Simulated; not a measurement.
# Hg3Cu, a composed functional: a self-consistent calculation at fixed positions

Program: an electronic-structure code (development build), plane waves with its own PAW datasets. The cell is a known structure type with other elements put in, at an estimated volume. It was generated, and needn't be a real material.

## Input

Lengths are in Å, energies in eV and positions fractional. Keys for the starting density, mixing and convergence are left out.

```yaml
crystal:
  lattice:
    - [4.35857074, 0.0, 0.0]
    - [0.0, 4.35857074, 0.0]
    - [0.0, 0.0, 4.35857074]
  atoms:
    - { symbol: Hg, position: [0.0, 0.5, 0.5] }
    - { symbol: Hg, position: [0.5, 0.0, 0.5] }
    - { symbol: Hg, position: [0.5, 0.5, 0.0] }
    - { symbol: Cu, position: [0.0, 0.0, 0.0] }
kpoints:
  mp_grid: { grid: [4, 4, 4], shift: [0.5, 0.5, 0.5] }
magnetization:
  spin_polarized: false
scf:
  occupations: { method: cold, width: 0.0109 }
  lower_state_search: "off"
hamiltonian:
  pseudopotentials: { kind: paw }
  xc: { exchange: b88, correlation: pbe }
basis:
  ecutwfc: 420
```

## Result

- Free energy: -48199.1246 eV per cell, -12049.7812 eV per atom (its zero depends on the PAW datasets)
- Energy extrapolated to zero smearing: -48199.1243 eV per cell
- Valence electrons: 79
- k-points at the start of the run: 4
- Spin: not polarised

Electrons near each atom are the smooth valence density's integral over a sphere (radii in Å: Hg 1.40, Cu 1.40). The spheres may overlap, only waves up to 11 Å⁻¹ are summed, and the values aren't ionic charges.

| Atom | Electrons |
|---|---|
| Hg 1 | 18.56 |
| Hg 2 | 18.56 |
| Hg 3 | 18.56 |
| Cu 4 | 18.12 |

Long-wave Fourier components of the smooth valence density, as its integral over the cell times exp(-iG·r), in electrons:

| h k l | d, Å | Re | Im |
|---|---|---|---|
| 0 0 1 | 4.359 | 0.80 | 0.00 |
| 0 1 0 | 4.359 | 0.80 | 0.00 |
| 1 0 0 | 4.359 | 0.80 | 0.00 |
| 0 1 1 | 3.082 | 1.94 | 0.00 |
| 0 1 -1 | 3.082 | 1.94 | 0.00 |
| 1 0 1 | 3.082 | 1.94 | 0.00 |
| 1 0 -1 | 3.082 | 1.94 | 0.00 |
| 1 1 0 | 3.082 | 1.94 | 0.00 |
| 1 -1 0 | 3.082 | 1.94 | 0.00 |
| 1 1 1 | 2.516 | 44.9 | 0.00 |
| 1 1 -1 | 2.516 | 44.9 | 0.00 |
| 1 -1 1 | 2.516 | 44.9 | 0.00 |
| 1 -1 -1 | 2.516 | 44.9 | 0.00 |
| 0 0 2 | 2.179 | 38.6 | 0.00 |

This state isn't known to be the ground state.
